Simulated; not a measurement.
# Li2Te2O6, r2SCAN: a self-consistent calculation at fixed positions

Program: an electronic-structure code (development build), plane waves with its own PAW datasets. The cell is a slab in vacuum. It was generated, and needn't be a real material.

## Input

Lengths are in Å, energies in eV and positions fractional. Keys for the starting density, mixing and convergence are left out.

```yaml
crystal:
  lattice:
    - [6.850219, 0.0, 0.0]
    - [-0.006881, -5.517168, 0.0]
    - [0.0, 0.0, 19.3938738]
  atoms:
    - { symbol: Li, position: [0.080603, 0.869588, 0.43946583] }
    - { symbol: Li, position: [0.597635, 0.384698, 0.4417974] }
    - { symbol: Te, position: [0.008474, 0.341674, 0.56007961] }
    - { symbol: Te, position: [0.532457, 0.858529, 0.55627426] }
    - { symbol: O, position: [0.832626, 0.633354, 0.43828273] }
    - { symbol: O, position: [0.018634, 0.848951, 0.54831478] }
    - { symbol: O, position: [0.827449, 0.135587, 0.4385431] }
    - { symbol: O, position: [0.338884, 0.105795, 0.44300277] }
    - { symbol: O, position: [0.504169, 0.377272, 0.56171727] }
    - { symbol: O, position: [0.348006, 0.581643, 0.4410367] }
kpoints:
  mp_grid: { grid: [3, 3, 1], shift: [0.5, 0.0, 0.0] }
magnetization:
  spin_polarized: false
scf:
  occupations: { method: fermi_dirac }
  lower_state_search: "off"
hamiltonian:
  pseudopotentials: { kind: paw }
  xc: r2scan
efield:
  axis: 3
  dipole_correction: true
  amplitude: 0.279
basis:
  ecutwfc: 500
```

## Result

- Free energy: -17786.4385 eV per cell, -1778.6439 eV per atom (its zero depends on the PAW datasets)
- Energy extrapolated to zero smearing: -17786.2184 eV per cell
- Valence electrons: 74
- k-points at the start of the run: 5
- Spin: not polarised

Electrons near each atom are the smooth valence density's integral over a sphere (radii in Å: Li 1.40, Te 1.40, O 0.95). The spheres may overlap, only waves up to 11 Å⁻¹ are summed, and the values aren't ionic charges.

| Atom | Electrons |
|---|---|
| Li 1 | 2.71 |
| Li 2 | 2.91 |
| Te 3 | 13.47 |
| Te 4 | 13.45 |
| O 5 | 5.24 |
| O 6 | 5.27 |
| O 7 | 5.23 |
| O 8 | 5.22 |
| O 9 | 5.25 |
| O 10 | 5.22 |

Long-wave Fourier components of the smooth valence density, as its integral over the cell times exp(-iG·r), in electrons:

| h k l | d, Å | Re | Im |
|---|---|---|---|
| 0 0 1 | 19.394 | -68.3 | 4.19 |
| 0 0 2 | 9.697 | 52.5 | -7.39 |
| 1 0 0 | 6.850 | -0.46 | 2.29 |
| 0 0 3 | 6.465 | -30.3 | 9.01 |
| 1 0 1 | 6.459 | 0.35 | -2.00 |
| 1 0 -1 | 6.459 | 0.51 | -2.06 |
| 1 0 2 | 5.595 | -0.15 | 1.21 |
| 1 0 -2 | 5.595 | -0.51 | 1.44 |
| 0 1 0 | 5.517 | -0.36 | -0.77 |
| 0 1 1 | 5.307 | 0.65 | 0.48 |
| 0 1 -1 | 5.307 | -0.33 | 0.56 |
| 0 0 4 | 4.848 | 6.56 | -9.05 |
| 0 1 2 | 4.795 | -0.33 | 0.12 |
| 0 1 -2 | 4.795 | 1.10 | 0.18 |

This state isn't known to be the ground state.
